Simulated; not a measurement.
# Pd2LaAl2, BLYP with spin-orbit coupling: a self-consistent calculation at fixed positions

Program: an electronic-structure code (development build), plane waves with its own PAW datasets. The cell is a crystal's, with a point defect. It was generated, and needn't be a real material.

## Input

Lengths are in Å, energies in eV and positions fractional. Keys for the starting density, mixing and convergence are left out.

```yaml
crystal:
  lattice:
    - [5.556272, -0.203858, 0.055908]
    - [-2.954683, 4.93283, 0.102935]
    - [0.042901, 0.115975, 4.216372]
  atoms:
    - { symbol: Pd, position: [0.328522, 0.641675, 0.982259], spin: 1, spin_axis: [0.01017, 0.02749, 0.99957] }
    - { symbol: Pd, position: [0.657939, 0.314761, 0.04018], spin: 1, spin_axis: [0.01017, 0.02749, 0.99957] }
    - { symbol: La, position: [0.987243, 0.958725, 0.028288] }
    - { symbol: Al, position: [0.493598, 0.509696, 0.498974] }
    - { symbol: Al, position: [0.021603, 0.497564, 0.55304] }
kpoints:
  mp_grid: { grid: [4, 4, 4], shift: [0.0, 0.0, 0.5] }
magnetization:
  noncollinear: true
  spin_orbit: true
scf:
  occupations: { method: fermi_dirac }
hamiltonian:
  pseudopotentials: { kind: paw_fr }
  xc: blyp
basis:
  ecutwfc: 420
```

## Result

- Free energy: -21338.0317 eV per cell, -4267.6063 eV per atom (its zero depends on the PAW datasets)
- Energy extrapolated to zero smearing: -21337.9767 eV per cell
- Valence electrons: 53
- k-points at the start of the run: 64
- Spin: spinor wavefunctions, with every site's spin moment under 0.01 μB

Electrons near each atom are the smooth valence density's integral over a sphere (radii in Å: Pd 1.40, La 1.40, Al 1.40). The spheres may overlap, only waves up to 11 Å⁻¹ are summed, and the values aren't ionic charges.

| Atom | Electrons |
|---|---|
| Pd 1 | 17.43 |
| Pd 2 | 17.28 |
| La 3 | 8.20 |
| Al 4 | 2.17 |
| Al 5 | 2.20 |

Long-wave Fourier components of the smooth valence density, as the integral over the cell of the density times exp(-iG·r), in electrons:

| h k l | d, Å | Re | Im |
|---|---|---|---|
| 1 -1 0 | 4.966 | -7.21 | 0.47 |
| 0 1 0 | 4.816 | -11.9 | -0.23 |
| 1 0 0 | 4.658 | -8.46 | -0.34 |
| 0 0 1 | 4.211 | 31.7 | -2.65 |
| 0 1 1 | 3.261 | -10.6 | -1.00 |
| 1 -1 -1 | 3.224 | -2.93 | 0.24 |
| 1 -1 1 | 3.199 | -11.0 | 0.52 |
| 1 0 1 | 3.199 | -3.91 | 0.14 |
| 0 1 -1 | 3.086 | -3.43 | 0.15 |
| 1 0 -1 | 3.054 | -11.4 | -0.79 |
| 1 -2 0 | 2.872 | 25.1 | -6.86 |
| 2 -1 0 | 2.772 | 24.7 | -1.42 |
| 1 1 0 | 2.693 | 23.8 | 4.90 |
| 2 -2 0 | 2.483 | -7.83 | 1.07 |

This state isn't known to be the ground state.
